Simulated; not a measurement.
# AlAg2Tm, r2SCAN: a self-consistent calculation at fixed positions

Program: an electronic-structure code (development build), plane waves with its own PAW datasets. The cell is a known structure type with other elements put in, then strained and with its atoms displaced. It was generated, and needn't be a real material.

## Input

Lengths are in Å, energies in eV and positions fractional. Keys for the starting density, mixing and convergence are left out.

```yaml
crystal:
  lattice:
    - [-0.057673, 3.253279, 3.202116]
    - [3.047, -0.031641, 3.176085]
    - [3.060734, 3.240981, -0.045375]
  atoms:
    - { symbol: Al, position: [0.024763, 0.003622, 0.996587] }
    - { symbol: Ag, position: [0.276385, 0.252395, 0.233593] }
    - { symbol: Ag, position: [0.738585, 0.759523, 0.760862] }
    - { symbol: Tm, position: [0.508763, 0.493043, 0.494161] }
kpoints:
  mp_grid: { grid: [5, 5, 5], shift: [0.5, 0.5, 0.5] }
magnetization:
  spin_polarized: true
scf:
  occupations: { method: fermi_dirac }
hamiltonian:
  pseudopotentials: { kind: paw }
  xc: r2scan
basis:
  ecutwfc: 500
```

## Result

- Free energy: -28671.4266 eV per cell, -7167.8567 eV per atom (its zero depends on the PAW datasets)
- Energy extrapolated to zero smearing: -28671.3741 eV per cell
- Valence electrons: 64
- k-points at the start of the run: 63
- Spin: collinear
- Total spin moment of the cell: about 1.7 μB

Electrons near each atom are the smooth valence density's integral over a sphere (radii in Å: Al 1.40, Ag 1.40, Tm 1.40). The spheres may overlap, only waves up to 11 Å⁻¹ are summed, and the values aren't ionic charges. The spin moments are the program's own, from other spheres that don't overlap.

| Atom | Electrons | Spin moment, μB |
|---|---|---|
| Al 1 | 2.28 | 0.00 |
| Ag 2 | 18.45 | 0.00 |
| Ag 3 | 18.45 | 0.00 |
| Tm 4 | 21.12 | 1.70 |

Long-wave Fourier components of the smooth valence density, as its integral over the cell times exp(-iG·r), in electrons:

| h k l | d, Å | Re | Im |
|---|---|---|---|
| 1 0 0 | 3.714 | -19.9 | 0.96 |
| 0 0 1 | 3.694 | -14.0 | -0.58 |
| 0 1 0 | 3.671 | -15.8 | -0.81 |
| 1 1 1 | 3.623 | -16.0 | -0.62 |
| 1 0 1 | 3.263 | -9.57 | 0.39 |
| 1 1 0 | 3.211 | -9.29 | 1.91 |
| 0 1 1 | 3.082 | -9.17 | 1.80 |
| 0 1 -1 | 2.296 | 32.6 | -0.99 |
| 2 1 1 | 2.281 | 32.2 | -2.59 |
| 1 -1 0 | 2.256 | 31.9 | -1.44 |
| 1 0 -1 | 2.249 | 31.5 | -2.38 |
| 1 1 2 | 2.225 | 31.5 | -0.15 |
| 1 2 1 | 2.199 | 31.1 | -1.09 |
| 2 0 1 | 1.963 | -9.02 | 0.69 |

This state isn't known to be the ground state. An open f shell has many self-consistent states, and a run often ends in a higher one.
